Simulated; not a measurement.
# Er2Fe2Si4, PBE +U: a self-consistent calculation at fixed positions

Program: an electronic-structure code (development build), plane waves with its own PAW datasets. The cell is a known structure type with other elements put in, then strained and with its atoms displaced. It was generated, and needn't be a real material.

## Input

Lengths are in Å, energies in eV and positions fractional. Keys for the starting density, mixing and convergence are left out.

```yaml
crystal:
  lattice:
    - [3.844483, 0.010415, 0.05259]
    - [1.900444, -8.061071, 0.053272]
    - [-0.052451, 0.012856, -3.954867]
  atoms:
    - { symbol: Er, position: [0.102498, 0.7981, 0.785896] }
    - { symbol: Er, position: [0.766898, 0.229384, 0.25644] }
    - { symbol: Fe, position: [0.358168, 0.34162, 0.793296] }
    - { symbol: Fe, position: [0.725822, 0.649631, 0.209449] }
    - { symbol: Si, position: [0.399226, 0.087041, 0.705512] }
    - { symbol: Si, position: [0.528971, 0.930539, 0.239706] }
    - { symbol: Si, position: [0.798872, 0.506585, 0.790088] }
    - { symbol: Si, position: [0.315772, 0.516407, 0.214136] }
kpoints:
  mp_grid: { grid: [5, 3, 5], shift: [0.0, 0.0, 0.0] }
magnetization:
  spin_polarized: true
scf:
  occupations: { method: fermi_dirac }
hamiltonian:
  pseudopotentials: { kind: paw }
  xc: pbe
  hubbard:
    projectors: all-electron-ortho-atomic
    sites:
      - { species: Er, l: f, u_eff: 4.89 }
      - { species: Fe, l: d, u_eff: 5.78 }
basis:
  ecutwfc: 420
```

## Result

- Free energy: -35670.4093 eV per cell, -4458.8012 eV per atom (its zero depends on the PAW datasets)
- Energy extrapolated to zero smearing: -35670.3684 eV per cell
- Valence electrons: 92
- k-points at the start of the run: 38
- Spin: collinear
- Total spin moment of the cell: about 5.9 μB

Electrons near each atom are the smooth valence density's integral over a sphere (radii in Å: Er 1.40, Fe 1.40, Si 1.40). The spheres may overlap, only waves up to 11 Å⁻¹ are summed, and the values aren't ionic charges. The spin moments are the program's own, from other spheres that don't overlap.

| Atom | Electrons | Spin moment, μB |
|---|---|---|
| Er 1 | 20.03 | 2.95 |
| Er 2 | 20.21 | 3.01 |
| Fe 3 | 16.49 | -2.25 |
| Fe 4 | 16.56 | 2.17 |
| Si 5 | 3.92 | 0.00 |
| Si 6 | 3.77 | -0.02 |
| Si 7 | 4.17 | -0.01 |
| Si 8 | 4.20 | -0.01 |

Long-wave Fourier components of the smooth valence density, as its integral over the cell times exp(-iG·r), in electrons:

| h k l | d, Å | Re | Im |
|---|---|---|---|
| 0 1 0 | 8.066 | -9.24 | -1.08 |
| 0 2 0 | 4.033 | -33.6 | 3.94 |
| 0 0 1 | 3.954 | 10.5 | -0.60 |
| 1 0 0 | 3.743 | 1.34 | 8.51 |
| 1 1 0 | 3.734 | 13.4 | 12.4 |
| 0 1 -1 | 3.560 | 5.19 | 1.15 |
| 0 1 1 | 3.541 | -12.9 | 7.21 |
| 1 -1 0 | 3.135 | 1.34 | -17.7 |
| 1 2 0 | 3.119 | 18.3 | -5.61 |
| 0 2 -1 | 2.833 | 26.0 | 1.20 |
| 0 2 1 | 2.814 | -33.3 | 3.09 |
| 1 1 -1 | 2.753 | 22.7 | 1.90 |
| 1 0 -1 | 2.752 | -38.8 | -6.60 |
| 0 3 0 | 2.689 | 3.99 | 6.13 |

A later search on this cell and these settings reached a lower state, so the state above isn't the ground state. An open f shell has many self-consistent states, and a run often ends in a higher one.
